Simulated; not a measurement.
# Rb2Te2Au2, a composed functional: a self-consistent calculation at fixed positions

Program: an electronic-structure code (development build), plane waves with its own PAW datasets. The cell is strained, with displaced atoms. It was generated, and needn't be a real material.

## Input

Lengths are in Å, energies in eV and positions fractional. Keys for the starting density, mixing and convergence are left out.

```yaml
crystal:
  lattice:
    - [4.742986, 0.015874, -0.002428]
    - [-2.357746, 4.087592, -0.007095]
    - [-0.005382, -0.021267, 10.502396]
  atoms:
    - { symbol: Rb, position: [0.991454, 0.006212, 0.999844] }
    - { symbol: Rb, position: [0.966627, 0.998589, 0.485466] }
    - { symbol: Te, position: [0.345189, 0.725673, 0.749249] }
    - { symbol: Te, position: [0.642057, 0.352038, 0.264142] }
    - { symbol: Au, position: [0.334915, 0.683231, 0.239395] }
    - { symbol: Au, position: [0.680755, 0.315528, 0.766363] }
kpoints:
  mp_grid: { grid: [5, 5, 2], shift: [0.5, 0.5, 0.5] }
magnetization:
  spin_polarized: false
scf:
  occupations: { method: methfessel_paxton, width: 0.2171 }
  lower_state_search: "off"
hamiltonian:
  pseudopotentials: { kind: paw }
  xc: { exchange: { b88: 0.78, rpw86: 0.22 }, correlation: vwn5 }
basis:
  ecutwfc: 420
```

## Result

- Free energy: -47381.5689 eV per cell, -7896.9281 eV per atom (its zero depends on the PAW datasets)
- Energy extrapolated to zero smearing: -47381.5694 eV per cell
- Valence electrons: 88
- k-points at the start of the run: 25
- Spin: not polarised

Electrons near each atom are the smooth valence density's integral over a sphere (radii in Å: Rb 1.40, Te 1.40, Au 1.40). The spheres may overlap, only waves up to 11 Å⁻¹ are summed, and the values aren't ionic charges.

| Atom | Electrons |
|---|---|
| Rb 1 | 7.47 |
| Rb 2 | 7.47 |
| Te 3 | 14.29 |
| Te 4 | 14.22 |
| Au 5 | 17.89 |
| Au 6 | 17.96 |

Long-wave Fourier components of the smooth valence density, as the integral over the cell of the density times exp(-iG·r), in electrons:

| h k l | d, Å | Re | Im |
|---|---|---|---|
| 0 0 1 | 10.502 | 1.70 | -0.71 |
| 0 0 2 | 5.251 | -44.8 | 4.59 |
| 1 0 0 | 4.116 | -16.4 | 1.60 |
| 0 1 0 | 4.095 | -9.21 | 2.00 |
| 1 -1 0 | 4.093 | -18.4 | -0.75 |
| 1 0 -1 | 3.836 | 6.15 | -2.52 |
| 1 0 1 | 3.829 | -6.69 | 0.39 |
| 0 1 -1 | 3.821 | -5.61 | -4.63 |
| 1 -1 1 | 3.815 | 2.18 | -7.00 |
| 1 -1 -1 | 3.812 | -4.34 | 7.13 |
| 0 1 1 | 3.810 | 4.98 | 4.67 |
| 0 0 3 | 3.501 | -3.55 | -1.32 |
| 1 0 -2 | 3.244 | 37.7 | 1.85 |
| 0 1 -2 | 3.236 | 21.1 | -1.67 |

This state isn't known to be the ground state.
